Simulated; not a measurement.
# CoF6Rb2, PBEsol +U: a self-consistent calculation at fixed positions

Program: an electronic-structure code (development build), plane waves with its own PAW datasets. The cell is a known structure type with other elements put in, at an estimated volume. It was generated, and needn't be a real material.

## Input

Lengths are in Å, energies in eV and positions fractional. Keys for the starting density, mixing and convergence are left out.

```yaml
crystal:
  lattice:
    - [0.0, 4.22990717, 4.22990717]
    - [4.22990717, 0.0, 4.22990717]
    - [4.22990717, 4.22990717, 0.0]
  atoms:
    - { symbol: Co, position: [0.0, 0.0, 0.0] }
    - { symbol: F, position: [0.79, 0.21, 0.21] }
    - { symbol: F, position: [0.21, 0.79, 0.21] }
    - { symbol: F, position: [0.21, 0.79, 0.79] }
    - { symbol: F, position: [0.79, 0.21, 0.79] }
    - { symbol: F, position: [0.21, 0.21, 0.79] }
    - { symbol: F, position: [0.79, 0.79, 0.21] }
    - { symbol: Rb, position: [0.25, 0.25, 0.25] }
    - { symbol: Rb, position: [0.75, 0.75, 0.75] }
kpoints:
  mp_grid: { grid: [4, 4, 4], shift: [0.0, 0.0, 0.0] }
magnetization:
  spin_polarized: true
scf:
  occupations: { method: fermi_dirac }
hamiltonian:
  pseudopotentials: { kind: paw }
  xc: pbesol
  hubbard:
    projectors: all-electron-ortho-atomic
    sites:
      - { species: Co, l: d, u_eff: 2.53 }
      - { species: F, l: p, u_eff: 0.0 }
    v: [{ species: [Co, F], l: [d, p], v: 0.54, r_cut: 2.132 }]
total_charge: -1
basis:
  ecutwfc: 420
```

## Result

- Free energy: -16329.3866 eV per cell, -1814.3763 eV per atom (its zero depends on the PAW datasets)
- Energy extrapolated to zero smearing: -16329.3866 eV per cell
- Valence electrons: 78
- k-points at the start of the run: 8
- Spin: collinear, with every site's spin moment under 0.01 μB

Electrons near each atom are the smooth valence density's integral over a sphere (radii in Å: Co 1.39, F 0.96, Rb 1.40). The spheres may overlap, only waves up to 11 Å⁻¹ are summed, and the values aren't ionic charges.

| Atom | Electrons |
|---|---|
| Co 1 | 19.42 |
| F 2 | 6.74 |
| F 3 | 6.74 |
| F 4 | 6.74 |
| F 5 | 6.74 |
| F 6 | 6.74 |
| F 7 | 6.74 |
| Rb 8 | 7.49 |
| Rb 9 | 7.49 |

Long-wave Fourier components of the smooth valence density, as its integral over the cell times exp(-iG·r), in electrons:

| h k l | d, Å | Re | Im |
|---|---|---|---|
| 0 0 1 | 4.884 | 24.4 | 0.00 |
| 0 1 0 | 4.884 | 24.4 | 0.00 |
| 1 0 0 | 4.884 | 24.4 | 0.00 |
| 1 1 1 | 4.884 | 24.4 | 0.00 |
| 0 1 1 | 4.230 | 16.6 | 0.00 |
| 1 0 1 | 4.230 | 16.6 | 0.00 |
| 1 1 0 | 4.230 | 16.6 | 0.00 |
| 0 1 -1 | 2.991 | 12.4 | 0.00 |
| 1 0 -1 | 2.991 | 12.4 | 0.00 |
| 1 1 2 | 2.991 | 12.4 | 0.00 |
| 1 -1 0 | 2.991 | 12.4 | 0.00 |
| 1 2 1 | 2.991 | 12.4 | 0.00 |
| 2 1 1 | 2.991 | 12.4 | 0.00 |
| 0 1 2 | 2.551 | 9.47 | 0.00 |

This state isn't known to be the ground state.
